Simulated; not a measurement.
# Mg4Se8S, LDA: a self-consistent calculation at fixed positions

Program: an electronic-structure code (development build), plane waves with its own PAW datasets. The cell is a crystal's, with a point defect. It was generated, and needn't be a real material.

## Input

Lengths are in Å, energies in eV and positions fractional. Keys for the starting density, mixing and convergence are left out.

```yaml
crystal:
  lattice:
    - [6.772165, -0.128814, 0.148355]
    - [-0.128814, 6.412989, -0.035985]
    - [0.148355, -0.035985, 6.6861]
  atoms:
    - { symbol: Mg, position: [0.004301, 0.992042, 0.00668] }
    - { symbol: Mg, position: [0.483368, 0.998218, 0.50579] }
    - { symbol: Mg, position: [0.472686, 0.51175, 0.989146] }
    - { symbol: Mg, position: [0.996218, 0.501292, 0.493717] }
    - { symbol: Se, position: [0.377519, 0.381878, 0.391046] }
    - { symbol: Se, position: [0.107432, 0.607051, 0.887019] }
    - { symbol: Se, position: [0.903057, 0.113287, 0.599589] }
    - { symbol: Se, position: [0.596057, 0.859293, 0.11766] }
    - { symbol: Se, position: [0.57909, 0.599276, 0.598024] }
    - { symbol: Se, position: [0.893941, 0.407567, 0.083569] }
    - { symbol: Se, position: [0.096759, 0.905695, 0.373561] }
    - { symbol: Se, position: [0.365394, 0.12609, 0.901076] }
    - { symbol: S, position: [0.220262, 0.93248, 0.672932] }
kpoints:
  mp_grid: { grid: [3, 3, 3], shift: [0.0, 0.5, 0.5] }
magnetization:
  spin_polarized: false
scf:
  occupations: { method: fermi_dirac }
  lower_state_search: "off"
hamiltonian:
  pseudopotentials: { kind: paw }
  xc: lda
total_charge: 1
basis:
  ecutwfc: 420
```

## Result

- Free energy: -51554.6333 eV per cell, -3965.7410 eV per atom (its zero depends on the PAW datasets)
- Energy extrapolated to zero smearing: -51554.5460 eV per cell
- Valence electrons: 173
- k-points at the start of the run: 14
- Spin: not polarised

Electrons near each atom are the smooth valence density's integral over a sphere (radii in Å: Mg 1.40, Se 1.40, S 1.32). The spheres may overlap, only waves up to 11 Å⁻¹ are summed, and the values aren't ionic charges.

| Atom | Electrons |
|---|---|
| Mg 1 | 8.92 |
| Mg 2 | 9.24 |
| Mg 3 | 8.95 |
| Mg 4 | 8.80 |
| Se 5 | 14.96 |
| Se 6 | 15.12 |
| Se 7 | 14.96 |
| Se 8 | 14.84 |
| Se 9 | 14.93 |
| Se 10 | 14.99 |
| Se 11 | 15.18 |
| Se 12 | 15.08 |
| S 13 | 5.75 |

Long-wave Fourier components of the smooth valence density, as its integral over the cell times exp(-iG·r), in electrons:

| h k l | d, Å | Re | Im |
|---|---|---|---|
| 1 0 0 | 6.763 | 2.81 | -13.4 |
| 0 0 1 | 6.681 | -1.21 | 2.80 |
| 0 1 0 | 6.409 | 0.89 | 2.61 |
| 1 0 1 | 4.861 | 6.97 | 1.35 |
| 1 -1 0 | 4.745 | 6.65 | -2.22 |
| 1 0 -1 | 4.652 | -2.95 | -0.39 |
| 0 1 -1 | 4.648 | -6.95 | 2.88 |
| 0 1 1 | 4.603 | -2.88 | 2.09 |
| 1 1 0 | 4.565 | 2.08 | -7.86 |
| 1 -1 1 | 3.940 | -12.5 | -4.51 |
| 1 1 1 | 3.809 | -16.0 | 4.03 |
| 1 -1 -1 | 3.801 | -16.2 | 2.27 |
| 1 1 -1 | 3.730 | -19.1 | -4.13 |
| 2 0 0 | 3.382 | 49.0 | 5.44 |

This state isn't known to be the ground state.
